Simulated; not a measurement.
# Hg3Ge2S8K2, r2SCAN: a self-consistent calculation at fixed positions

Program: an electronic-structure code (development build), plane waves with its own PAW datasets. The cell is disordered. It was generated, and needn't be a real material.

## Input

Lengths are in Å, energies in eV and positions fractional. Keys for the starting density, mixing and convergence are left out.

```yaml
crystal:
  lattice:
    - [6.591551, 0.187884, 0.606438]
    - [0.151556, 7.344848, -0.407582]
    - [0.20277, 1.824646, 8.52455]
  atoms:
    - { symbol: Hg, position: [0.03909, 0.699277, 0.586618] }
    - { symbol: Hg, position: [0.378074, 0.936675, 0.153591] }
    - { symbol: Hg, position: [0.47066, 0.62918, 0.423244] }
    - { symbol: Ge, position: [0.145098, 0.585455, 0.212316] }
    - { symbol: Ge, position: [0.246287, 0.74172, 0.868217] }
    - { symbol: S, position: [0.114084, 0.114305, 0.53321] }
    - { symbol: S, position: [0.38499, 0.396959, 0.745568] }
    - { symbol: S, position: [0.841064, 0.410958, 0.470823] }
    - { symbol: S, position: [0.386819, 0.268085, 0.29571] }
    - { symbol: S, position: [0.973271, 0.184895, 0.174098] }
    - { symbol: S, position: [0.83208, 0.842228, 0.283354] }
    - { symbol: S, position: [0.983361, 0.328257, 0.75482] }
    - { symbol: S, position: [0.654025, 0.178907, 0.939569] }
    - { symbol: K, position: [0.602551, 0.006829, 0.606162] }
    - { symbol: K, position: [0.73588, 0.61949, 0.986525] }
kpoints:
  mp_grid: { grid: [3, 3, 2], shift: [0.5, 0.0, 0.5] }
magnetization:
  spin_polarized: false
scf:
  occupations: { method: gaussian, width: 0.0141 }
  lower_state_search: "off"
hamiltonian:
  pseudopotentials: { kind: paw }
  xc: r2scan
basis:
  ecutwfc: 500
```

## Result

- Free energy: -60414.7730 eV per cell, -4027.6515 eV per atom (its zero depends on the PAW datasets)
- Energy extrapolated to zero smearing: -60414.7724 eV per cell
- Valence electrons: 154
- k-points at the start of the run: 9
- Spin: not polarised

Electrons near each atom are the smooth valence density's integral over a sphere (radii in Å: Hg 1.40, Ge 1.40, S 1.32, K 1.40). The spheres may overlap, only waves up to 11 Å⁻¹ are summed, and the values aren't ionic charges.

| Atom | Electrons |
|---|---|
| Hg 1 | 18.46 |
| Hg 2 | 18.44 |
| Hg 3 | 18.46 |
| Ge 4 | 12.42 |
| Ge 5 | 12.41 |
| S 6 | 4.91 |
| S 7 | 4.93 |
| S 8 | 4.96 |
| S 9 | 4.97 |
| S 10 | 4.86 |
| S 11 | 5.00 |
| S 12 | 4.88 |
| S 13 | 4.92 |
| K 14 | 7.81 |
| K 15 | 7.81 |

Long-wave Fourier components of the smooth valence density, as its integral over the cell times exp(-iG·r), in electrons:

| h k l | d, Å | Re | Im |
|---|---|---|---|
| 0 0 1 | 8.559 | -14.0 | -14.2 |
| 0 1 0 | 7.266 | -11.5 | 37.7 |
| 1 0 0 | 6.573 | -3.35 | -26.3 |
| 0 1 1 | 6.005 | 17.5 | -10.8 |
| 1 0 1 | 5.524 | -14.4 | 9.31 |
| 0 1 -1 | 5.167 | 9.05 | -2.39 |
| 1 0 -1 | 4.949 | 2.43 | -16.9 |
| 1 1 0 | 4.938 | 6.38 | 2.55 |
| 1 -1 0 | 4.813 | -31.8 | 0.78 |
| 1 1 1 | 4.675 | -17.6 | -3.93 |
| 0 0 2 | 4.279 | 0.69 | -11.6 |
| 1 -1 -1 | 4.226 | -22.8 | -2.70 |
| 1 -1 1 | 4.165 | -7.34 | -8.62 |
| 1 1 -1 | 3.967 | 10.0 | -17.5 |

This state isn't known to be the ground state.
